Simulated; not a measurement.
# ZnTb, PBE: a self-consistent calculation at fixed positions

Program: an electronic-structure code (development build), plane waves with its own PAW datasets. The cell matches entry 1527842 of the Crystallography Open Database, at 1.061 times its volume per atom.

## Input

Lengths are in Å, energies in eV and positions fractional. Keys for the starting density, mixing and convergence are left out.

```yaml
crystal:
  lattice:
    - [3.63188, 0.0, 0.0]
    - [0.0, 3.63188, 0.0]
    - [0.0, 0.0, 3.63188]
  atoms:
    - { symbol: Zn, position: [0.5, 0.5, 0.5] }
    - { symbol: Tb, position: [0.0, 0.0, 0.0] }
kpoints:
  mp_grid: { grid: [5, 5, 5], shift: [0.5, 0.5, 0.5] }
magnetization:
  spin_polarized: false
scf:
  occupations: { method: fermi_dirac }
  lower_state_search: "off"
hamiltonian:
  pseudopotentials: { kind: paw }
  xc: pbe
basis:
  ecutwfc: 420
```

## Result

- Free energy: -13258.5337 eV per cell, -6629.2668 eV per atom (its zero depends on the PAW datasets)
- Energy extrapolated to zero smearing: -13258.1330 eV per cell
- Valence electrons: 31
- k-points at the start of the run: 10
- Spin: not polarised

Electrons near each atom are the smooth valence density's integral over a sphere (radii in Å: Zn 1.40, Tb 1.40). The spheres may overlap, only waves up to 11 Å⁻¹ are summed, and the values aren't ionic charges.

| Atom | Electrons |
|---|---|
| Zn 1 | 11.16 |
| Tb 2 | 16.94 |

Long-wave Fourier components of the smooth valence density, as its integral over the cell times exp(-iG·r), in electrons:

| h k l | d, Å | Re | Im |
|---|---|---|---|
| 0 0 1 | 3.632 | 3.91 | 0.00 |
| 0 1 0 | 3.632 | 3.91 | 0.00 |
| 1 0 0 | 3.632 | 3.91 | 0.00 |
| 0 1 1 | 2.568 | 17.9 | 0.00 |
| 0 1 -1 | 2.568 | 17.9 | 0.00 |
| 1 0 1 | 2.568 | 17.9 | 0.00 |
| 1 0 -1 | 2.568 | 17.9 | 0.00 |
| 1 1 0 | 2.568 | 17.9 | 0.00 |
| 1 -1 0 | 2.568 | 17.9 | 0.00 |
| 1 1 1 | 2.097 | 1.77 | 0.00 |
| 1 1 -1 | 2.097 | 1.77 | 0.00 |
| 1 -1 1 | 2.097 | 1.77 | 0.00 |
| 1 -1 -1 | 2.097 | 1.77 | 0.00 |
| 0 0 2 | 1.816 | 12.6 | 0.00 |

This state isn't known to be the ground state.
